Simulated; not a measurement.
# Mg2Ba2Si2, PBE: a self-consistent calculation at fixed positions

Program: an electronic-structure code (development build), plane waves with its own PAW datasets. The cell is a known structure type with other elements put in, then strained and with its atoms displaced. It was generated, and needn't be a real material.

## Input

Lengths are in Å, energies in eV and positions fractional. Keys for the starting density, mixing and convergence are left out.

```yaml
crystal:
  lattice:
    - [4.512296, 0.085416, -0.046453]
    - [0.085416, 4.56549, 0.12939]
    - [-0.07929, 0.220856, 7.7703]
  atoms:
    - { symbol: Mg, position: [0.038295, 0.966734, 0.993428] }
    - { symbol: Mg, position: [0.5064, 0.46517, 0.960032] }
    - { symbol: Ba, position: [0.485383, 0.051532, 0.664665] }
    - { symbol: Ba, position: [0.972104, 0.503456, 0.320354] }
    - { symbol: Si, position: [0.533338, 0.96248, 0.200771] }
    - { symbol: Si, position: [0.010143, 0.492455, 0.802329] }
kpoints:
  mp_grid: { grid: [4, 4, 3], shift: [0.5, 0.5, 0.5] }
magnetization:
  spin_polarized: false
scf:
  occupations: { method: gaussian, width: 0.0938 }
  lower_state_search: "off"
hamiltonian:
  pseudopotentials: { kind: paw }
  xc: pbe
basis:
  ecutwfc: 420
```

## Result

- Free energy: -17019.8775 eV per cell, -2836.6462 eV per atom (its zero depends on the PAW datasets)
- Energy extrapolated to zero smearing: -17019.8773 eV per cell
- Valence electrons: 48
- k-points at the start of the run: 24
- Spin: not polarised

Electrons near each atom are the smooth valence density's integral over a sphere (radii in Å: Mg 1.40, Ba 1.40, Si 1.40). The spheres may overlap, only waves up to 11 Å⁻¹ are summed, and the values aren't ionic charges.

| Atom | Electrons |
|---|---|
| Mg 1 | 9.07 |
| Mg 2 | 9.12 |
| Ba 3 | 7.43 |
| Ba 4 | 7.44 |
| Si 5 | 3.21 |
| Si 6 | 3.33 |

Long-wave Fourier components of the smooth valence density, as the integral over the cell of the density times exp(-iG·r), in electrons:

| h k l | d, Å | Re | Im |
|---|---|---|---|
| 0 0 1 | 7.760 | 12.8 | 2.28 |
| 0 1 0 | 4.557 | -0.38 | -1.36 |
| 1 0 0 | 4.509 | -0.23 | -0.80 |
| 0 1 1 | 4.032 | 2.40 | 4.26 |
| 1 0 -1 | 3.937 | -1.24 | 5.04 |
| 0 0 2 | 3.880 | 5.70 | 3.97 |
| 1 0 1 | 3.862 | 2.21 | -8.21 |
| 0 1 -1 | 3.835 | -2.44 | -2.39 |
| 1 1 0 | 3.269 | 3.96 | 1.37 |
| 1 -1 0 | 3.145 | 4.14 | -6.46 |
| 0 1 2 | 3.042 | 1.31 | -9.31 |
| 1 1 1 | 3.040 | 15.0 | 3.06 |
| 1 1 -1 | 2.986 | 17.8 | -1.38 |
| 1 0 -2 | 2.974 | 0.67 | -5.71 |

This state isn't known to be the ground state.
